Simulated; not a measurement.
# Pt4Dy2, a composed functional: a self-consistent calculation at fixed positions

Program: an electronic-structure code (development build), plane waves with its own PAW datasets. The cell matches entry 2310275 of the Crystallography Open Database, at 0.995 times its volume per atom.

## Input

Lengths are in Å, energies in eV and positions fractional. Keys for the starting density, mixing and convergence are left out.

```yaml
crystal:
  lattice:
    - [0.0, 3.791668, 3.791668]
    - [3.791668, 0.0, 3.791668]
    - [3.791668, 3.791668, 0.0]
  atoms:
    - { symbol: Pt, position: [0.625, 0.625, 0.625] }
    - { symbol: Pt, position: [0.125, 0.625, 0.625] }
    - { symbol: Pt, position: [0.625, 0.625, 0.125] }
    - { symbol: Pt, position: [0.625, 0.125, 0.625] }
    - { symbol: Dy, position: [0.0, 0.0, 0.0] }
    - { symbol: Dy, position: [0.25, 0.25, 0.25] }
kpoints:
  mp_grid: { grid: [3, 3, 3], shift: [0, 0, 0] }
magnetization:
  spin_polarized: false
scf:
  occupations: { method: fermi_dirac }
hamiltonian:
  pseudopotentials: { kind: paw }
  xc:
    exchange: pbe
    correlation: pbe
    exx: [{ coeff: 0.279, omega: 0.84 }, { coeff: 0.032 }]
basis:
  ecutwfc: 420
```

## Result

The hybrid ran on the mesh above. Its free energy and density were then corrected to a 4×4×4 mesh, by adding the change that a PBE run showed between the two meshes.

- Free energy: -71307.0776 eV per cell, -11884.5129 eV per atom (its zero depends on the PAW datasets)
- Valence electrons: 112
- Spin: not polarised

Electrons near each atom are the smooth valence density's integral over a sphere (radii in Å: Pt 1.40, Dy 1.40). The spheres may overlap, only waves up to 11 Å⁻¹ are summed, and the values aren't ionic charges.

| Atom | Electrons |
|---|---|
| Pt 1 | 17.23 |
| Pt 2 | 17.23 |
| Pt 3 | 17.23 |
| Pt 4 | 17.23 |
| Dy 5 | 17.97 |
| Dy 6 | 17.97 |

Long-wave Fourier components of the smooth valence density, as its integral over the cell times exp(-iG·r), in electrons:

| h k l | d, Å | Re | Im |
|---|---|---|---|
| 0 0 1 | 4.378 | -4.27 | 4.27 |
| 0 1 0 | 4.378 | -4.27 | 4.27 |
| 1 0 0 | 4.378 | -4.27 | 4.27 |
| 1 1 1 | 4.378 | -4.27 | -4.27 |
| 0 1 -1 | 2.681 | 23.2 | 0.00 |
| 1 0 -1 | 2.681 | 23.2 | 0.00 |
| 1 1 2 | 2.681 | 23.1 | 0.00 |
| 1 2 1 | 2.681 | 23.2 | 0.00 |
| 1 -1 0 | 2.681 | 23.1 | 0.00 |
| 2 1 1 | 2.681 | 23.2 | 0.00 |
| 0 1 2 | 2.287 | 21.3 | 21.3 |
| 0 2 1 | 2.287 | 21.3 | 21.3 |
| 1 0 2 | 2.287 | 21.3 | 21.3 |
| 1 2 2 | 2.287 | 21.3 | -21.3 |

This state isn't known to be the ground state.
